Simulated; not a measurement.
# W4Zr2, a composed functional: a self-consistent calculation at fixed positions

Program: an electronic-structure code (development build), plane waves with its own PAW datasets. The cell matches entry 1539740 of the Crystallography Open Database, at 0.980 times its volume per atom.

## Input

Lengths are in Å, energies in eV and positions fractional. Keys for the starting density, mixing and convergence are left out.

```yaml
crystal:
  lattice:
    - [0.0, 3.78165, 3.78165]
    - [3.78165, 0.0, 3.78165]
    - [3.78165, 3.78165, 0.0]
  atoms:
    - { symbol: W, position: [0.625, 0.625, 0.625] }
    - { symbol: W, position: [0.125, 0.625, 0.625] }
    - { symbol: W, position: [0.625, 0.625, 0.125] }
    - { symbol: W, position: [0.625, 0.125, 0.625] }
    - { symbol: Zr, position: [0.0, 0.0, 0.0] }
    - { symbol: Zr, position: [0.25, 0.25, 0.25] }
kpoints:
  mp_grid: { grid: [3, 3, 3], shift: [0, 0, 0] }
magnetization:
  spin_polarized: false
scf:
  occupations: { method: fermi_dirac }
hamiltonian:
  pseudopotentials: { kind: paw }
  xc:
    exchange: pbe
    correlation: pbe
    exx: { coeff: 0.488, omega: 0.335 }
basis:
  ecutwfc: 420
```

## Result

The hybrid ran on the mesh above. Its free energy and density were then corrected to a 4×4×4 mesh, by adding the change that a PBE run showed between the two meshes.

- Free energy: -49924.2866 eV per cell, -8320.7144 eV per atom (its zero depends on the PAW datasets)
- Valence electrons: 80
- k-points at the start of the run: 4
- Spin: not polarised

Electrons near each atom are the smooth valence density's integral over a sphere (radii in Å: W 1.40, Zr 1.40). The spheres may overlap, only waves up to 11 Å⁻¹ are summed, and the values aren't ionic charges.

| Atom | Electrons |
|---|---|
| W 1 | 12.69 |
| W 2 | 12.69 |
| W 3 | 12.69 |
| W 4 | 12.69 |
| Zr 5 | 9.92 |
| Zr 6 | 9.92 |

Long-wave Fourier components of the smooth valence density, as its integral over the cell times exp(-iG·r), in electrons:

| h k l | d, Å | Re | Im |
|---|---|---|---|
| 0 1 0 | 4.367 | -6.05 | 6.05 |
| 1 0 0 | 4.367 | -6.05 | 6.05 |
| 0 0 1 | 4.367 | -6.05 | 6.05 |
| 1 1 1 | 4.367 | -6.05 | -6.05 |
| 1 -1 0 | 2.674 | 10.1 | 0.00 |
| 0 1 -1 | 2.674 | 10.1 | 0.00 |
| 1 0 -1 | 2.674 | 10.1 | 0.00 |
| 1 2 1 | 2.674 | 10.1 | 0.00 |
| 2 1 1 | 2.674 | 10.1 | 0.00 |
| 1 1 2 | 2.674 | 10.1 | 0.00 |
| 0 2 1 | 2.280 | 10.8 | 10.8 |
| 1 1 -1 | 2.280 | 10.8 | -10.8 |
| 1 2 0 | 2.280 | 10.8 | 10.8 |
| 1 -1 1 | 2.280 | 10.8 | -10.8 |

This state isn't known to be the ground state.
